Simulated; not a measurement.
# Te4Au2I2, Hartree-Fock: a self-consistent calculation at fixed positions

Program: an electronic-structure code (development build), plane waves with its own PAW datasets. The cell is strained, with displaced atoms. It was generated, and needn't be a real material.

## Input

Lengths are in Å, energies in eV and positions fractional. Keys for the starting density, mixing and convergence are left out.

```yaml
crystal:
  lattice:
    - [4.010949, 0.050602, 0.021347]
    - [0.156933, 12.478141, 0.12635]
    - [0.024952, 0.047621, 4.695043]
  atoms:
    - { symbol: Te, position: [0.462175, 0.078712, 0.196159] }
    - { symbol: Te, position: [0.477018, 0.424857, 0.202958] }
    - { symbol: Te, position: [0.503223, 0.922746, 0.794669] }
    - { symbol: Te, position: [0.506792, 0.584038, 0.785585] }
    - { symbol: Au, position: [0.990785, 2.0e-06, 0.494785] }
    - { symbol: Au, position: [0.983512, 0.494434, 0.476501] }
    - { symbol: I, position: [0.004935, 0.244515, 0.752858] }
    - { symbol: I, position: [0.993151, 0.745025, 0.282204] }
kpoints:
  mp_grid: { grid: [3, 1, 3], shift: [0, 0, 0] }
magnetization:
  spin_polarized: false
scf:
  occupations: { method: fermi_dirac }
hamiltonian:
  pseudopotentials: { kind: paw }
  xc: hf
basis:
  ecutwfc: 420
```

## Result

The hybrid ran on the mesh above. Its free energy and density were then corrected to a 5×2×4 mesh, by adding the change that a PBE run showed between the two meshes.

- Free energy: -68606.3576 eV per cell, -8575.7947 eV per atom (its zero depends on the PAW datasets)
- Valence electrons: 136
- k-points at the start of the run: 5
- Spin: not polarised

Electrons near each atom are the smooth valence density's integral over a sphere (radii in Å: Te 1.40, Au 1.40, I 1.40). The spheres may overlap, only waves up to 11 Å⁻¹ are summed, and the values aren't ionic charges.

| Atom | Electrons |
|---|---|
| Te 1 | 14.06 |
| Te 2 | 14.13 |
| Te 3 | 14.08 |
| Te 4 | 13.99 |
| Au 5 | 18.08 |
| Au 6 | 18.09 |
| I 7 | 15.17 |
| I 8 | 15.17 |

Long-wave Fourier components of the smooth valence density, as its integral over the cell times exp(-iG·r), in electrons:

| h k l | d, Å | Re | Im |
|---|---|---|---|
| 0 1 0 | 12.473 | 0.22 | -0.02 |
| 0 2 0 | 6.237 | 33.6 | -1.74 |
| 0 0 1 | 4.694 | -19.1 | -2.04 |
| 0 1 1 | 4.423 | 5.03 | -0.01 |
| 0 1 -1 | 4.364 | -3.11 | -5.84 |
| 0 3 0 | 4.158 | 0.67 | -1.41 |
| 1 0 0 | 4.010 | 8.33 | -1.13 |
| 1 1 0 | 3.846 | -2.98 | -2.87 |
| 1 -1 0 | 3.790 | 3.25 | -0.64 |
| 0 2 1 | 3.787 | -17.9 | -4.21 |
| 0 2 -1 | 3.715 | -19.1 | 2.46 |
| 1 2 0 | 3.412 | -19.6 | 0.03 |
| 1 -2 0 | 3.335 | -17.9 | 0.13 |
| 0 3 1 | 3.144 | -58.2 | 3.54 |

This state isn't known to be the ground state.
